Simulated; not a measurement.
# S8CuFeCr4, PBE: a self-consistent calculation at fixed positions

Program: an electronic-structure code (development build), plane waves with its own PAW datasets. The cell is strained, with displaced atoms. It was generated, and needn't be a real material.

## Input

Lengths are in Å, energies in eV and positions fractional. Keys for the starting density, mixing and convergence are left out.

```yaml
crystal:
  lattice:
    - [-0.0036, 5.026318, 5.02308]
    - [5.016846, 0.001092, 5.018389]
    - [5.03256, 5.037341, -0.014623]
  atoms:
    - { symbol: S, position: [0.603631, 0.616496, 0.61258] }
    - { symbol: S, position: [0.147188, 0.625751, 0.611735] }
    - { symbol: S, position: [0.623925, 0.592613, 0.160099] }
    - { symbol: S, position: [0.608955, 0.140651, 0.624853] }
    - { symbol: S, position: [0.12323, 0.121461, 0.146784] }
    - { symbol: S, position: [0.600591, 0.124346, 0.130893] }
    - { symbol: S, position: [0.140426, 0.099172, 0.61872] }
    - { symbol: S, position: [0.129311, 0.615268, 0.118571] }
    - { symbol: Cu, position: [0.759205, 0.743298, 0.75196] }
    - { symbol: Fe, position: [0.000845, 0.996492, 0.990837] }
    - { symbol: Cr, position: [0.373603, 0.376164, 0.371966] }
    - { symbol: Cr, position: [0.885531, 0.3653, 0.38271] }
    - { symbol: Cr, position: [0.389704, 0.358966, 0.879069] }
    - { symbol: Cr, position: [0.362422, 0.882964, 0.379675] }
kpoints:
  mp_grid: { grid: [3, 3, 3], shift: [0.5, 0.0, 0.0] }
magnetization:
  spin_polarized: false
scf:
  occupations: { method: fermi_dirac }
  lower_state_search: "off"
hamiltonian:
  pseudopotentials: { kind: paw }
  xc: pbe
basis:
  ecutwfc: 420
```

## Result

- Free energy: -31837.1047 eV per cell, -2274.0789 eV per atom (its zero depends on the PAW datasets)
- Energy extrapolated to zero smearing: -31836.7404 eV per cell
- Valence electrons: 139
- k-points at the start of the run: 14
- Spin: not polarised

Electrons near each atom are the smooth valence density's integral over a sphere (radii in Å: S 1.32, Cu 1.40, Fe 1.40, Cr 1.40). The spheres may overlap, only waves up to 11 Å⁻¹ are summed, and the values aren't ionic charges.

| Atom | Electrons |
|---|---|
| S 1 | 5.37 |
| S 2 | 5.37 |
| S 3 | 5.34 |
| S 4 | 5.35 |
| S 5 | 5.37 |
| S 6 | 5.41 |
| S 7 | 5.47 |
| S 8 | 5.37 |
| Cu 9 | 18.59 |
| Fe 10 | 15.82 |
| Cr 11 | 13.25 |
| Cr 12 | 13.27 |
| Cr 13 | 13.33 |
| Cr 14 | 13.49 |

Long-wave Fourier components of the smooth valence density, as its integral over the cell times exp(-iG·r), in electrons:

| h k l | d, Å | Re | Im |
|---|---|---|---|
| 0 0 1 | 5.822 | -5.07 | -0.56 |
| 1 0 0 | 5.806 | -3.58 | -2.72 |
| 1 1 1 | 5.800 | -5.39 | 4.09 |
| 0 1 0 | 5.798 | -2.65 | -2.06 |
| 1 0 1 | 5.031 | -4.89 | 2.07 |
| 1 1 0 | 5.028 | -0.92 | 0.60 |
| 0 1 1 | 5.027 | -4.01 | 0.62 |
| 1 0 -1 | 3.562 | 28.0 | 0.98 |
| 1 1 2 | 3.560 | 28.1 | 0.41 |
| 0 1 -1 | 3.560 | 28.1 | -1.08 |
| 2 1 1 | 3.553 | 28.2 | -0.58 |
| 1 -1 0 | 3.552 | 27.7 | -5.47 |
| 1 2 1 | 3.548 | 27.8 | 3.58 |
| 1 0 2 | 3.038 | 23.4 | -25.8 |

This state isn't known to be the ground state.
